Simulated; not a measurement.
# Pd5Lu5C4TbBi2I, PBE: a self-consistent calculation at fixed positions

Program: an electronic-structure code (development build), plane waves with its own PAW datasets. The cell is a stack of two films. It was generated, and needn't be a real material.

## Input

Lengths are in Å, energies in eV and positions fractional. Keys for the starting density, mixing and convergence are left out.

```yaml
crystal:
  lattice:
    - [3.72264, 0.091497, 0.026167]
    - [0.091497, 3.624435, 0.059527]
    - [0.190096, 0.43245, 26.550489]
  atoms:
    - { symbol: Pd, position: [0.222489, 0.240519, 0.083918] }
    - { symbol: Pd, position: [0.193884, 0.247977, 0.197611] }
    - { symbol: Pd, position: [0.228594, 0.245303, 0.311053] }
    - { symbol: Pd, position: [0.185476, 0.249341, 0.423977] }
    - { symbol: Pd, position: [0.217745, 0.224698, 0.538011] }
    - { symbol: Lu, position: [0.70426, 0.73257, 0.025601] }
    - { symbol: Lu, position: [0.723444, 0.723457, 0.142652] }
    - { symbol: Lu, position: [0.706943, 0.727707, 0.254131] }
    - { symbol: Lu, position: [0.715056, 0.775997, 0.36494] }
    - { symbol: Lu, position: [0.683233, 0.744082, 0.482216] }
    - { symbol: C, position: [0.065143, 0.185108, 0.667085] }
    - { symbol: C, position: [0.56946, 0.686456, 0.666785] }
    - { symbol: C, position: [0.050471, 0.186634, 0.787459] }
    - { symbol: C, position: [0.585302, 0.668857, 0.785991] }
    - { symbol: Tb, position: [0.585739, 0.174313, 0.727792] }
    - { symbol: Bi, position: [0.073121, 0.67057, 0.621251] }
    - { symbol: Bi, position: [0.063074, 0.671868, 0.833771] }
    - { symbol: I, position: [0.541248, 0.197087, 0.933376] }
kpoints:
  mp_grid: { grid: [5, 5, 1], shift: [0.5, 0.5, 0.5] }
magnetization:
  spin_polarized: false
scf:
  occupations: { method: fermi_dirac }
  lower_state_search: "off"
hamiltonian:
  pseudopotentials: { kind: paw }
  xc: pbe
basis:
  ecutwfc: 420
```

## Result

- Free energy: -151770.1269 eV per cell, -8431.6737 eV per atom (its zero depends on the PAW datasets)
- Energy extrapolated to zero smearing: -151769.7009 eV per cell
- Valence electrons: 297
- k-points at the start of the run: 13
- Spin: not polarised

Electrons near each atom are the smooth valence density's integral over a sphere (radii in Å: Pd 1.40, Lu 1.40, C 1.06, Tb 1.40, Bi 1.40, I 1.40). The spheres may overlap, only waves up to 11 Å⁻¹ are summed, and the values aren't ionic charges.

| Atom | Electrons |
|---|---|
| Pd 1 | 17.29 |
| Pd 2 | 17.34 |
| Pd 3 | 17.35 |
| Pd 4 | 17.29 |
| Pd 5 | 17.25 |
| Lu 6 | 22.80 |
| Lu 7 | 22.94 |
| Lu 8 | 22.97 |
| Lu 9 | 22.95 |
| Lu 10 | 22.85 |
| C 11 | 3.65 |
| C 12 | 3.61 |
| C 13 | 3.65 |
| C 14 | 3.61 |
| Tb 15 | 17.18 |
| Bi 16 | 13.19 |
| Bi 17 | 13.11 |
| I 18 | 15.15 |

Long-wave Fourier components of the smooth valence density, as its integral over the cell times exp(-iG·r), in electrons:

| h k l | d, Å | Re | Im |
|---|---|---|---|
| 0 0 1 | 26.538 | -13.1 | -52.9 |
| 0 0 2 | 13.269 | -2.09 | -6.18 |
| 0 0 3 | 8.846 | -5.20 | -21.7 |
| 0 0 4 | 6.635 | 13.2 | -2.40 |
| 0 0 5 | 5.308 | -7.91 | -1.78 |
| 0 0 6 | 4.423 | 10.4 | -3.22 |
| 0 0 7 | 3.791 | -11.7 | -2.80 |
| 1 0 0 | 3.719 | -14.2 | 29.6 |
| 1 0 1 | 3.689 | 4.12 | 17.1 |
| 1 0 -1 | 3.676 | -27.6 | 14.9 |
| 0 1 0 | 3.620 | -1.20 | 20.9 |
| 0 1 1 | 3.602 | 18.2 | 5.14 |
| 1 0 2 | 3.593 | -11.9 | -7.67 |
| 0 1 -1 | 3.571 | -24.5 | -1.21 |

This state isn't known to be the ground state.
